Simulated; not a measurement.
# Lu4Ru4B8, PBE: a self-consistent calculation at fixed positions

Program: an electronic-structure code (development build), plane waves with its own PAW datasets. The cell is disordered. It was generated, and needn't be a real material.

## Input

Lengths are in Å, energies in eV and positions fractional. Keys for the starting density, mixing and convergence are left out.

```yaml
crystal:
  lattice:
    - [5.522261, -0.350012, 0.391972]
    - [0.279046, 6.617286, 1.080057]
    - [0.253632, -0.068764, 5.32598]
  atoms:
    - { symbol: Lu, position: [0.04511, 0.231342, 0.576771] }
    - { symbol: Lu, position: [0.610696, 0.209519, 0.320059] }
    - { symbol: Lu, position: [0.245032, 0.887562, 0.357165] }
    - { symbol: Lu, position: [0.670865, 0.48202, 0.830728] }
    - { symbol: Ru, position: [0.697945, 0.809752, 0.465997] }
    - { symbol: Ru, position: [0.316076, 0.520418, 0.222084] }
    - { symbol: Ru, position: [0.158719, 0.574701, 0.738565] }
    - { symbol: Ru, position: [0.908397, 0.862, 0.830655] }
    - { symbol: B, position: [0.961436, 0.24616, 0.013792] }
    - { symbol: B, position: [0.255177, 0.794084, 0.951936] }
    - { symbol: B, position: [0.572542, 0.770867, 0.082168] }
    - { symbol: B, position: [0.266481, 0.243394, 0.091754] }
    - { symbol: B, position: [0.904164, 0.996997, 0.162023] }
    - { symbol: B, position: [0.953661, 0.708468, 0.194017] }
    - { symbol: B, position: [0.582701, 0.151995, 0.767459] }
    - { symbol: B, position: [0.917575, 0.454606, 0.172097] }
kpoints:
  mp_grid: { grid: [3, 3, 4], shift: [0.0, 0.5, 0.0] }
magnetization:
  spin_polarized: false
scf:
  occupations: { method: fermi_dirac }
  lower_state_search: "off"
hamiltonian:
  pseudopotentials: { kind: paw }
  xc: pbe
basis:
  ecutwfc: 420
```

## Result

- Free energy: -83683.7742 eV per cell, -5230.2359 eV per atom (its zero depends on the PAW datasets)
- Energy extrapolated to zero smearing: -83683.6256 eV per cell
- Valence electrons: 188
- k-points at the start of the run: 19
- Spin: not polarised

Electrons near each atom are the smooth valence density's integral over a sphere (radii in Å: Lu 1.40, Ru 1.40, B 1.15). The spheres may overlap, only waves up to 11 Å⁻¹ are summed, and the values aren't ionic charges.

| Atom | Electrons |
|---|---|
| Lu 1 | 23.33 |
| Lu 2 | 23.58 |
| Lu 3 | 23.60 |
| Lu 4 | 23.44 |
| Ru 5 | 15.60 |
| Ru 6 | 15.68 |
| Ru 7 | 15.47 |
| Ru 8 | 15.90 |
| B 9 | 3.32 |
| B 10 | 3.06 |
| B 11 | 2.90 |
| B 12 | 2.90 |
| B 13 | 3.25 |
| B 14 | 3.33 |
| B 15 | 2.48 |
| B 16 | 3.16 |

Long-wave Fourier components of the smooth valence density, as its integral over the cell times exp(-iG·r), in electrons:

| h k l | d, Å | Re | Im |
|---|---|---|---|
| 0 1 0 | 6.632 | -7.25 | -0.39 |
| 1 0 0 | 5.506 | 7.45 | 3.02 |
| 0 0 1 | 5.233 | -24.7 | -4.42 |
| 0 1 1 | 4.451 | -28.9 | -14.6 |
| 1 -1 0 | 4.295 | -1.58 | -4.60 |
| 1 1 0 | 4.180 | 23.2 | 1.47 |
| 1 0 1 | 4.047 | -25.3 | 39.7 |
| 0 1 -1 | 3.834 | -20.1 | 33.6 |
| 1 1 1 | 3.614 | 23.3 | 3.29 |
| 1 0 -1 | 3.582 | 12.7 | -17.6 |
| 1 -1 -1 | 3.326 | 13.0 | -38.4 |
| 0 2 0 | 3.316 | -11.2 | 15.1 |
| 1 -1 1 | 3.314 | 4.03 | 9.44 |
| 0 2 1 | 3.016 | 35.1 | 12.2 |

This state isn't known to be the ground state.
